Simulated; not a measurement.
# Br2O2Sc2N, LDA with spin-orbit coupling: a self-consistent calculation at fixed positions

Program: an electronic-structure code (development build), plane waves with its own PAW datasets. The cell is a crystal's, with a point defect. It was generated, and needn't be a real material.

## Input

Lengths are in Å, energies in eV and positions fractional. Keys for the starting density, mixing and convergence are left out.

```yaml
crystal:
  lattice:
    - [3.478232, 0.053978, -0.067493]
    - [0.060117, 4.110926, 0.014088]
    - [-0.165383, 0.030995, 8.667999]
  atoms:
    - { symbol: Br, position: [0.255054, 0.281675, 0.17315] }
    - { symbol: Br, position: [0.732544, 0.736394, 0.828154] }
    - { symbol: O, position: [0.773354, 0.752929, 0.469546] }
    - { symbol: O, position: [0.24695, 0.256068, 0.545354] }
    - { symbol: Sc, position: [0.759335, 0.265114, 0.391448] }
    - { symbol: Sc, position: [0.266017, 0.736233, 0.614065] }
    - { symbol: "N", position: [0.847111, 0.745703, 0.103002] }
kpoints:
  mp_grid: { grid: [5, 5, 2], shift: [0.5, 0.0, 0.5] }
magnetization:
  noncollinear: true
  spin_orbit: true
scf:
  occupations: { method: fermi_dirac }
hamiltonian:
  pseudopotentials: { kind: paw_fr }
  xc: lda
total_charge: 2
basis:
  ecutwfc: 420
```

## Result

- Free energy: -11067.0580 eV per cell, -1581.0083 eV per atom (its zero depends on the PAW datasets)
- Energy extrapolated to zero smearing: -11067.0018 eV per cell
- Valence electrons: 51
- k-points at the start of the run: 25
- Spin: spinor wavefunctions, with every site's spin moment under 0.01 μB

Electrons near each atom are the smooth valence density's integral over a sphere (radii in Å: Br 1.40, O 0.95, Sc 1.40, N 1.02). The spheres may overlap, only waves up to 11 Å⁻¹ are summed, and the values aren't ionic charges.

| Atom | Electrons |
|---|---|
| Br 1 | 5.78 |
| Br 2 | 5.82 |
| O 3 | 5.59 |
| O 4 | 5.59 |
| Sc 5 | 9.66 |
| Sc 6 | 9.77 |
| N 7 | 3.97 |

Long-wave Fourier components of the smooth valence density, as its integral over the cell times exp(-iG·r), in electrons:

| h k l | d, Å | Re | Im |
|---|---|---|---|
| 0 0 1 | 8.663 | -17.1 | -1.97 |
| 0 0 2 | 4.332 | 8.21 | -4.60 |
| 0 1 0 | 4.109 | -2.80 | 3.80 |
| 0 1 1 | 3.724 | -10.8 | 3.37 |
| 0 1 -1 | 3.702 | 11.8 | 2.55 |
| 1 0 0 | 3.475 | 1.98 | 2.72 |
| 1 0 -1 | 3.269 | -6.12 | 4.11 |
| 1 0 1 | 3.183 | 7.49 | -0.20 |
| 0 1 2 | 2.993 | 6.93 | 1.16 |
| 0 1 -2 | 2.970 | -6.57 | 0.39 |
| 0 0 3 | 2.888 | -6.70 | -2.15 |
| 1 0 -2 | 2.763 | 18.0 | 1.91 |
| 1 1 0 | 2.694 | -3.41 | 1.36 |
| 1 0 2 | 2.661 | -14.8 | 0.69 |

A later search on this cell and these settings reached a lower state, so the state above isn't the ground state.
